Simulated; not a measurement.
# Ag16Cl16, PBE: a self-consistent calculation at fixed positions

Program: an electronic-structure code (development build), plane waves with its own PAW datasets. The cell is a crystal's, with a point defect. It was generated, and needn't be a real material.

## Input

Lengths are in Å, energies in eV and positions fractional. Keys for the starting density, mixing and convergence are left out.

```yaml
crystal:
  lattice:
    - [7.452931, 3.726447, -0.001424]
    - [-7.453328, 11.180135, 0.000335]
    - [3.725419, -0.000618, 7.097773]
  atoms:
    - { symbol: Ag, position: [0.444603, 0.02014, 0.111628] }
    - { symbol: Ag, position: [0.72307, 0.255722, 0.105472] }
    - { symbol: Ag, position: [0.931863, 0.506055, 0.097003] }
    - { symbol: Ag, position: [0.226676, 0.749465, 0.095746] }
    - { symbol: Ag, position: [0.059803, 0.141479, 0.100064] }
    - { symbol: Cl, position: [0.341285, 0.386951, 0.127581] }
    - { symbol: Ag, position: [0.597385, 0.646563, 0.107337] }
    - { symbol: Ag, position: [0.834427, 0.89169, 0.099944] }
    - { symbol: Ag, position: [0.479712, 0.169758, 0.864826] }
    - { symbol: Ag, position: [0.722727, 0.418646, 0.882829] }
    - { symbol: Ag, position: [0.981117, 0.692799, 0.894868] }
    - { symbol: Ag, position: [0.232926, 0.911181, 0.911795] }
    - { symbol: Ag, position: [0.853645, 0.054338, 0.907093] }
    - { symbol: Ag, position: [0.081116, 0.273185, 0.885863] }
    - { symbol: Ag, position: [0.343126, 0.563173, 0.91182] }
    - { symbol: Ag, position: [0.632451, 0.78755, 0.910369] }
    - { symbol: Cl, position: [0.22819, 0.088829, 0.659908] }
    - { symbol: Cl, position: [0.481728, 0.332883, 0.664565] }
    - { symbol: Cl, position: [0.761413, 0.571144, 0.654484] }
    - { symbol: Cl, position: [0.990561, 0.829816, 0.667943] }
    - { symbol: Cl, position: [0.884505, 0.217701, 0.663847] }
    - { symbol: Cl, position: [0.169508, 0.460404, 0.622233] }
    - { symbol: Cl, position: [0.379388, 0.702568, 0.662027] }
    - { symbol: Cl, position: [0.617827, 0.963053, 0.654169] }
    - { symbol: Cl, position: [0.287841, 0.227614, 0.388253] }
    - { symbol: Cl, position: [0.565959, 0.493018, 0.364501] }
    - { symbol: Cl, position: [0.817546, 0.717116, 0.364362] }
    - { symbol: Cl, position: [0.082508, 0.973159, 0.35096] }
    - { symbol: Cl, position: [0.691407, 0.111024, 0.339546] }
    - { symbol: Cl, position: [0.92496, 0.353923, 0.35867] }
    - { symbol: Cl, position: [0.165889, 0.612788, 0.352232] }
    - { symbol: Ag, position: [0.441539, 0.849998, 0.356196] }
kpoints:
  mp_grid: { grid: [3, 2, 3], shift: [0.0, 0.5, 0.0] }
magnetization:
  spin_polarized: false
scf:
  occupations: { method: fermi_dirac }
  lower_state_search: "off"
hamiltonian:
  pseudopotentials: { kind: paw }
  xc: pbe
basis:
  ecutwfc: 420
```

## Result

- Free energy: -138718.9237 eV per cell, -4334.9664 eV per atom (its zero depends on the PAW datasets)
- Energy extrapolated to zero smearing: -138718.6722 eV per cell
- Valence electrons: 416
- k-points at the start of the run: 9
- Spin: not polarised

Electrons near each atom are the smooth valence density's integral over a sphere (radii in Å: Ag 1.40, Cl 1.28). The spheres may overlap, only waves up to 11 Å⁻¹ are summed, and the values aren't ionic charges.

| Atom | Electrons |
|---|---|
| Ag 1 | 17.75 |
| Ag 2 | 17.76 |
| Ag 3 | 17.72 |
| Ag 4 | 17.83 |
| Ag 5 | 17.80 |
| Cl 6 | 5.99 |
| Ag 7 | 17.80 |
| Ag 8 | 17.82 |
| Ag 9 | 17.70 |
| Ag 10 | 17.72 |
| Ag 11 | 17.76 |
| Ag 12 | 17.76 |
| Ag 13 | 17.80 |
| Ag 14 | 17.81 |
| Ag 15 | 17.76 |
| Ag 16 | 17.84 |
| Cl 17 | 6.05 |
| Cl 18 | 6.02 |
| Cl 19 | 6.02 |
| Cl 20 | 6.05 |
| Cl 21 | 6.04 |
| Cl 22 | 5.98 |
| Cl 23 | 6.04 |
| Cl 24 | 6.04 |
| Cl 25 | 5.99 |
| Cl 26 | 5.99 |
| Cl 27 | 6.02 |
| Cl 28 | 6.02 |
| Cl 29 | 6.03 |
| Cl 30 | 6.00 |
| Cl 31 | 6.01 |
| Ag 32 | 17.71 |

Long-wave Fourier components of the smooth valence density, as its integral over the cell times exp(-iG·r), in electrons:

| h k l | d, Å | Re | Im |
|---|---|---|---|
| 0 1 0 | 12.980 | 17.9 | 18.0 |
| 1 0 0 | 7.578 | 0.69 | 12.6 |
| 0 0 1 | 7.098 | 146 | 0.54 |
| 0 1 -1 | 6.930 | -6.43 | 16.1 |
| 1 0 1 | 6.683 | 20.1 | 24.4 |
| 1 -1 0 | 6.600 | -18.5 | 4.95 |
| 1 -1 1 | 6.598 | 5.54 | 15.6 |
| 1 1 0 | 6.490 | 7.37 | -28.8 |
| 0 2 0 | 6.490 | -20.5 | -12.5 |
| 0 1 1 | 5.703 | 23.6 | -2.07 |
| 0 2 -1 | 5.450 | -11.5 | -14.8 |
| 1 1 1 | 5.449 | -4.59 | -4.89 |
| 1 -2 1 | 5.313 | 12.8 | -14.7 |
| 1 -2 0 | 4.977 | 4.18 | 6.00 |

This state isn't known to be the ground state.
